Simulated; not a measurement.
# Cd2Li2, a composed functional: a self-consistent calculation at fixed positions

Program: an electronic-structure code (development build), plane waves with its own PAW datasets. The cell is a known structure type with other elements put in, then strained and with its atoms displaced. It was generated, and needn't be a real material.

## Input

Lengths are in Å, energies in eV and positions fractional. Keys for the starting density, mixing and convergence are left out.

```yaml
crystal:
  lattice:
    - [-0.097735, 3.631166, 3.444397]
    - [3.313942, 0.01492, 3.331743]
    - [3.444853, 3.649423, -0.115991]
  atoms:
    - { symbol: Cd, position: [0.506783, 0.489308, 0.482648] }
    - { symbol: Cd, position: [0.716828, 0.814121, 0.714315] }
    - { symbol: Li, position: [0.963474, 0.010461, 0.076288] }
    - { symbol: Li, position: [0.252336, 0.200867, 0.241813] }
kpoints:
  mp_grid: { grid: [5, 5, 4], shift: [0.5, 0.0, 0.0] }
magnetization:
  spin_polarized: false
scf:
  occupations: { method: cold, width: 0.0124 }
  lower_state_search: "off"
hamiltonian:
  pseudopotentials: { kind: paw }
  xc: { exchange: b88, correlation: none }
basis:
  ecutwfc: 420
```

## Result

- Free energy: -16813.1054 eV per cell, -4203.2764 eV per atom (its zero depends on the PAW datasets)
- Energy extrapolated to zero smearing: -16813.1054 eV per cell
- Valence electrons: 46
- k-points at the start of the run: 51
- Spin: not polarised

Electrons near each atom are the smooth valence density's integral over a sphere (radii in Å: Cd 1.40, Li 1.40). The spheres may overlap, only waves up to 11 Å⁻¹ are summed, and the values aren't ionic charges.

| Atom | Electrons |
|---|---|
| Cd 1 | 18.76 |
| Cd 2 | 18.76 |
| Li 3 | 2.54 |
| Li 4 | 2.51 |

Long-wave Fourier components of the smooth valence density, as its integral over the cell times exp(-iG·r), in electrons:

| h k l | d, Å | Re | Im |
|---|---|---|---|
| 0 0 1 | 4.145 | -17.5 | 10.7 |
| 1 0 0 | 4.117 | -17.2 | 14.6 |
| 1 1 1 | 3.957 | -13.8 | -16.5 |
| 0 1 0 | 3.935 | -6.73 | 11.2 |
| 1 0 1 | 3.633 | 1.29 | -5.89 |
| 1 1 0 | 3.440 | 0.33 | 2.95 |
| 0 1 1 | 3.422 | -0.15 | 3.41 |
| 1 0 -1 | 2.511 | 26.1 | -1.00 |
| 1 1 2 | 2.503 | 25.2 | 5.19 |
| 0 1 -1 | 2.498 | 24.1 | -6.22 |
| 2 1 1 | 2.497 | 26.0 | 4.19 |
| 1 -1 0 | 2.479 | 24.0 | 5.32 |
| 1 2 1 | 2.349 | 23.7 | -1.44 |
| 1 0 2 | 2.188 | -2.77 | -9.32 |

This state isn't known to be the ground state.
